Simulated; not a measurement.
# Mg17N2Be2, r2SCAN: a self-consistent calculation at fixed positions

Program: an electronic-structure code (development build), plane waves with its own PAW datasets. The cell is a stack of two films. It was generated, and needn't be a real material.

## Input

Lengths are in Å, energies in eV and positions fractional. Keys for the starting density, mixing and convergence are left out.

```yaml
crystal:
  lattice:
    - [5.241564, 0.085887, 0.052286]
    - [0.397892, 2.889444, -0.051001]
    - [0.235754, -0.449236, 25.353706]
  atoms:
    - { symbol: Mg, position: [0.366741, 0.604489, 0.076401] }
    - { symbol: Mg, position: [0.37766, 0.00156, 0.190115] }
    - { symbol: Mg, position: [0.367052, 0.52953, 0.295581] }
    - { symbol: Mg, position: [0.368913, 0.085062, 0.409353] }
    - { symbol: Mg, position: [0.318074, 0.630666, 0.524846] }
    - { symbol: Mg, position: [0.31956, 0.130632, 0.624962] }
    - { symbol: Mg, position: [0.342205, 0.609572, 0.725169] }
    - { symbol: Mg, position: [0.348053, 0.11123, 0.843914] }
    - { symbol: Mg, position: [0.866103, 0.153055, 0.042544] }
    - { symbol: Mg, position: [0.876878, 0.567313, 0.143564] }
    - { symbol: Mg, position: [0.854795, 0.074926, 0.265961] }
    - { symbol: Mg, position: [0.858136, 0.660367, 0.366614] }
    - { symbol: Mg, position: [0.835679, 0.992133, 0.475347] }
    - { symbol: Mg, position: [0.895723, 0.539279, 0.583275] }
    - { symbol: Mg, position: [0.839749, 0.115923, 0.701475] }
    - { symbol: Mg, position: [0.851459, 0.64298, 0.806826] }
    - { symbol: Mg, position: [0.119357, 0.771079, 0.926205] }
    - { symbol: "N", position: [0.418667, 0.104405, 0.926857] }
    - { symbol: "N", position: [0.838509, 0.339284, 0.939237] }
    - { symbol: Be, position: [0.701131, 0.979708, 0.965629] }
    - { symbol: Be, position: [0.569262, 0.54842, 0.91391] }
kpoints:
  mp_grid: { grid: [4, 6, 1], shift: [0.5, 0.5, 0.0] }
magnetization:
  spin_polarized: false
scf:
  occupations: { method: fermi_dirac, width: 0.0117 }
  lower_state_search: "off"
hamiltonian:
  pseudopotentials: { kind: paw }
  xc: r2scan
basis:
  ecutwfc: 500
```

## Result

- Free energy: -33704.3381 eV per cell, -1604.9685 eV per atom (its zero depends on the PAW datasets)
- Energy extrapolated to zero smearing: -33704.3359 eV per cell
- Valence electrons: 184
- k-points at the start of the run: 12
- Spin: not polarised

Electrons near each atom are the smooth valence density's integral over a sphere (radii in Å: Mg 1.40, N 1.02, Be 1.31). The spheres may overlap, only waves up to 11 Å⁻¹ are summed, and the values aren't ionic charges.

| Atom | Electrons |
|---|---|
| Mg 1 | 8.90 |
| Mg 2 | 8.91 |
| Mg 3 | 8.97 |
| Mg 4 | 8.92 |
| Mg 5 | 8.99 |
| Mg 6 | 9.03 |
| Mg 7 | 8.96 |
| Mg 8 | 9.18 |
| Mg 9 | 9.07 |
| Mg 10 | 8.93 |
| Mg 11 | 8.96 |
| Mg 12 | 8.98 |
| Mg 13 | 8.94 |
| Mg 14 | 9.00 |
| Mg 15 | 8.96 |
| Mg 16 | 8.92 |
| Mg 17 | 9.71 |
| N 18 | 5.14 |
| N 19 | 5.15 |
| Be 20 | 3.43 |
| Be 21 | 3.89 |

Long-wave Fourier components of the smooth valence density, as its integral over the cell times exp(-iG·r), in electrons:

| h k l | d, Å | Re | Im |
|---|---|---|---|
| 0 0 1 | 25.337 | 0.18 | 2.39 |
| 0 0 2 | 12.668 | -0.01 | 2.84 |
| 0 0 3 | 8.446 | -0.52 | 4.70 |
| 0 0 4 | 6.334 | -5.86 | 0.71 |
| 1 0 0 | 5.180 | 6.25 | -4.61 |
| 1 0 1 | 5.099 | 8.04 | 3.69 |
| 0 0 5 | 5.067 | -12.3 | 3.28 |
| 1 0 -1 | 5.051 | -5.06 | -1.89 |
| 1 0 2 | 4.836 | 6.26 | -1.87 |
| 1 0 -2 | 4.754 | 6.69 | 1.77 |
| 1 0 3 | 4.464 | 15.0 | 6.35 |
| 1 0 -3 | 4.368 | -7.85 | 2.34 |
| 0 0 6 | 4.223 | -13.1 | -1.60 |
| 1 0 4 | 4.059 | 5.68 | 7.39 |

This state isn't known to be the ground state.
